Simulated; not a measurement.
# SeRb2, r2SCAN: a self-consistent calculation at fixed positions

Program: an electronic-structure code (development build), plane waves with its own PAW datasets. The cell is a known structure type with other elements put in, at an estimated volume. It was generated, and needn't be a real material.

## Input

Lengths are in Å, energies in eV and positions fractional. Keys for the starting density, mixing and convergence are left out.

```yaml
crystal:
  lattice:
    - [0.0, 3.923587, 3.923587]
    - [3.923587, 0.0, 3.923587]
    - [3.923587, 3.923587, 0.0]
  atoms:
    - { symbol: Se, position: [0.0, 0.0, 0.0] }
    - { symbol: Rb, position: [0.25, 0.25, 0.25] }
    - { symbol: Rb, position: [0.75, 0.75, 0.75] }
kpoints:
  mp_grid: { grid: [4, 4, 4], shift: [0.0, 0.0, 0.0] }
magnetization:
  spin_polarized: false
scf:
  occupations: { method: fermi_dirac }
  lower_state_search: "off"
hamiltonian:
  pseudopotentials: { kind: paw }
  xc: r2scan
basis:
  ecutwfc: 500
```

## Result

- Free energy: -12037.8642 eV per cell, -4012.6214 eV per atom (its zero depends on the PAW datasets)
- Energy extrapolated to zero smearing: -12037.8642 eV per cell
- Valence electrons: 34
- k-points at the start of the run: 8
- Spin: not polarised

Electrons near each atom are the smooth valence density's integral over a sphere (radii in Å: Se 1.40, Rb 1.40). The spheres may overlap, only waves up to 11 Å⁻¹ are summed, and the values aren't ionic charges.

| Atom | Electrons |
|---|---|
| Se 1 | 15.06 |
| Rb 2 | 7.48 |
| Rb 3 | 7.48 |

Long-wave Fourier components of the smooth valence density, as its integral over the cell times exp(-iG·r), in electrons:

| h k l | d, Å | Re | Im |
|---|---|---|---|
| 0 0 1 | 4.531 | 13.7 | 0.00 |
| 0 1 0 | 4.531 | 13.7 | 0.00 |
| 1 0 0 | 4.531 | 13.7 | 0.00 |
| 1 1 1 | 4.531 | 13.7 | 0.00 |
| 0 1 1 | 3.924 | 1.78 | 0.00 |
| 1 0 1 | 3.924 | 1.78 | 0.00 |
| 1 1 0 | 3.924 | 1.78 | 0.00 |
| 0 1 -1 | 2.774 | 17.8 | 0.00 |
| 1 0 -1 | 2.774 | 17.8 | 0.00 |
| 1 1 2 | 2.774 | 17.8 | 0.00 |
| 1 2 1 | 2.774 | 17.8 | 0.00 |
| 1 -1 0 | 2.774 | 17.8 | 0.00 |
| 2 1 1 | 2.774 | 17.8 | 0.00 |
| 0 1 2 | 2.366 | 8.98 | 0.00 |

This state isn't known to be the ground state.
